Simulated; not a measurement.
# Ni2P2, PBE +U: a self-consistent calculation at fixed positions

Program: an electronic-structure code (development build), plane waves with its own PAW datasets. The cell is a known structure type with other elements put in, at an estimated volume. It was generated, and needn't be a real material.

## Input

Lengths are in Å, energies in eV and positions fractional. Keys for the starting density, mixing and convergence are left out.

```yaml
crystal:
  lattice:
    - [4.93839012, 2.46919506, 2.46919506]
    - [2.46919506, 4.93839012, 2.46919506]
    - [2.46919506, 2.46919506, 4.93839012]
  atoms:
    - { symbol: Ni, position: [0.0, 0.0, 0.0], spin: 3.0 }
    - { symbol: Ni, position: [0.5, 0.5, 0.5], spin: 3.0 }
    - { symbol: P, position: [0.25, 0.25, 0.25] }
    - { symbol: P, position: [0.75, 0.75, 0.75] }
kpoints:
  mp_grid: { grid: [6, 6, 6], shift: [0.0, 0.0, 0.0] }
magnetization:
  spin_polarized: true
scf:
  occupations: { method: fermi_dirac }
hamiltonian:
  pseudopotentials: { kind: paw }
  xc: pbe
  hubbard:
    projectors: all-electron-ortho-atomic
    sites: [{ species: Ni, l: d, u_eff: 3.13 }]
basis:
  ecutwfc: 420
```

## Result

- Free energy: -13187.8944 eV per cell, -3296.9736 eV per atom (its zero depends on the PAW datasets)
- Energy extrapolated to zero smearing: -13187.8507 eV per cell
- Valence electrons: 46
- k-points at the start of the run: 32
- Spin: collinear, with every site's spin moment under 0.01 μB

Electrons near each atom are the smooth valence density's integral over a sphere (radii in Å: Ni 1.38, P 1.39). The spheres may overlap, only waves up to 11 Å⁻¹ are summed, and the values aren't ionic charges.

| Atom | Electrons |
|---|---|
| Ni 1 | 17.58 |
| Ni 2 | 17.58 |
| P 3 | 4.46 |
| P 4 | 4.46 |

Long-wave Fourier components of the smooth valence density, as the integral over the cell of the density times exp(-iG·r), in electrons:

| h k l | d, Å | Re | Im |
|---|---|---|---|
| 0 1 1 | 2.851 | 23.6 | 0.00 |
| 1 0 1 | 2.851 | 23.6 | 0.00 |
| 1 1 0 | 2.851 | 23.6 | 0.00 |
| 2 2 2 | 2.851 | 23.6 | 0.00 |
| 1 1 2 | 2.469 | 26.3 | 0.00 |
| 2 1 1 | 2.469 | 26.3 | 0.00 |
| 1 2 1 | 2.469 | 26.3 | 0.00 |
| 0 1 -1 | 1.746 | 18.6 | 0.00 |
| 1 0 -1 | 1.746 | 18.6 | 0.00 |
| 1 -1 0 | 1.746 | 18.6 | 0.00 |
| 2 3 3 | 1.746 | 18.6 | 0.00 |
| 3 2 3 | 1.746 | 18.6 | 0.00 |
| 3 3 2 | 1.746 | 18.6 | 0.00 |
| 0 0 2 | 1.489 | 15.9 | 0.00 |

This state isn't known to be the ground state.
